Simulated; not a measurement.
# Cu4Ge2O8, PBE +U: a self-consistent calculation at fixed positions

Program: an electronic-structure code (development build), plane waves with its own PAW datasets. The cell matches entry 1524532 of the Crystallography Open Database, at 0.987 times its volume per atom.

## Input

Lengths are in Å, energies in eV and positions fractional. Keys for the starting density, mixing and convergence are left out.

```yaml
crystal:
  lattice:
    - [-2.78460366, 2.78460366, 4.67751678]
    - [2.78460366, -2.78460366, 4.67751678]
    - [2.78460366, 2.78460366, -4.67751678]
  atoms:
    - { symbol: Cu, position: [0.875, 0.625, 0.25], spin: 1.0 }
    - { symbol: Cu, position: [0.375, 0.625, 0.25], spin: 1.0 }
    - { symbol: Cu, position: [0.375, 0.625, 0.75], spin: -1.0 }
    - { symbol: Cu, position: [0.375, 0.125, 0.75], spin: -1.0 }
    - { symbol: Ge, position: [0.0, 0.0, 0.0] }
    - { symbol: Ge, position: [0.75, 0.25, 0.5] }
    - { symbol: O, position: [0.6, 0.359, 0.241] }
    - { symbol: O, position: [0.109, 0.368, 0.259] }
    - { symbol: O, position: [0.118, 0.359, 0.759] }
    - { symbol: O, position: [0.109, 0.85, 0.741] }
    - { symbol: O, position: [0.15, 0.891, 0.259] }
    - { symbol: O, position: [0.641, 0.4, 0.759] }
    - { symbol: O, position: [0.632, 0.891, 0.741] }
    - { symbol: O, position: [0.641, 0.882, 0.241] }
kpoints:
  mp_grid: { grid: [4, 4, 5], shift: [0.5, 0.5, 0.0] }
magnetization:
  spin_polarized: true
scf:
  occupations: { method: fermi_dirac }
hamiltonian:
  pseudopotentials: { kind: paw }
  xc: pbe
  hubbard:
    projectors: all-electron-ortho-atomic
    sites: [{ species: Cu, l: d, u_eff: 2.88 }]
basis:
  ecutwfc: 420
```

## Result

- Free energy: -39621.2045 eV per cell, -2830.0860 eV per atom (its zero depends on the PAW datasets)
- Energy extrapolated to zero smearing: -39621.2022 eV per cell
- Valence electrons: 152
- k-points at the start of the run: 40
- Spin: collinear
- Total spin moment of the cell: about 0.0 μB

Electrons near each atom are the smooth valence density's integral over a sphere (radii in Å: Cu 1.40, Ge 1.40, O 0.95). The spheres may overlap, only waves up to 11 Å⁻¹ are summed, and the values aren't ionic charges. The spin moments are the program's own, from other spheres that don't overlap.

| Atom | Electrons | Spin moment, μB |
|---|---|---|
| Cu 1 | 19.13 | 0.64 |
| Cu 2 | 19.13 | 0.64 |
| Cu 3 | 19.13 | -0.64 |
| Cu 4 | 19.13 | -0.64 |
| Ge 5 | 14.86 | 0.00 |
| Ge 6 | 14.86 | 0.00 |
| O 7 | 5.77 | 0.01 |
| O 8 | 5.77 | 0.01 |
| O 9 | 5.77 | -0.01 |
| O 10 | 5.77 | -0.01 |
| O 11 | 5.77 | 0.01 |
| O 12 | 5.77 | -0.01 |
| O 13 | 5.77 | -0.01 |
| O 14 | 5.77 | 0.01 |

Long-wave Fourier components of the smooth valence density, as its integral over the cell times exp(-iG·r), in electrons:

| h k l | d, Å | Re | Im |
|---|---|---|---|
| 0 1 0 | 4.785 | -11.5 | 11.5 |
| 0 1 -1 | 4.785 | -11.5 | -11.5 |
| 1 0 0 | 4.785 | -11.5 | -11.5 |
| 1 0 -1 | 4.785 | -11.5 | 11.5 |
| 0 2 -1 | 3.013 | 18.4 | 0.00 |
| 1 1 0 | 3.013 | 18.4 | 0.00 |
| 1 1 -2 | 3.013 | 18.4 | 0.00 |
| 2 0 -1 | 3.013 | 18.4 | 0.00 |
| 1 -1 1 | 2.785 | 18.2 | 0.00 |
| 1 -1 -1 | 2.785 | 18.2 | 0.00 |
| 1 2 -2 | 2.721 | 32.6 | -32.6 |
| 1 2 -1 | 2.721 | 32.6 | 32.6 |
| 2 1 -2 | 2.721 | 32.6 | 32.6 |
| 2 1 -1 | 2.721 | 32.6 | -32.6 |

This state isn't known to be the ground state.
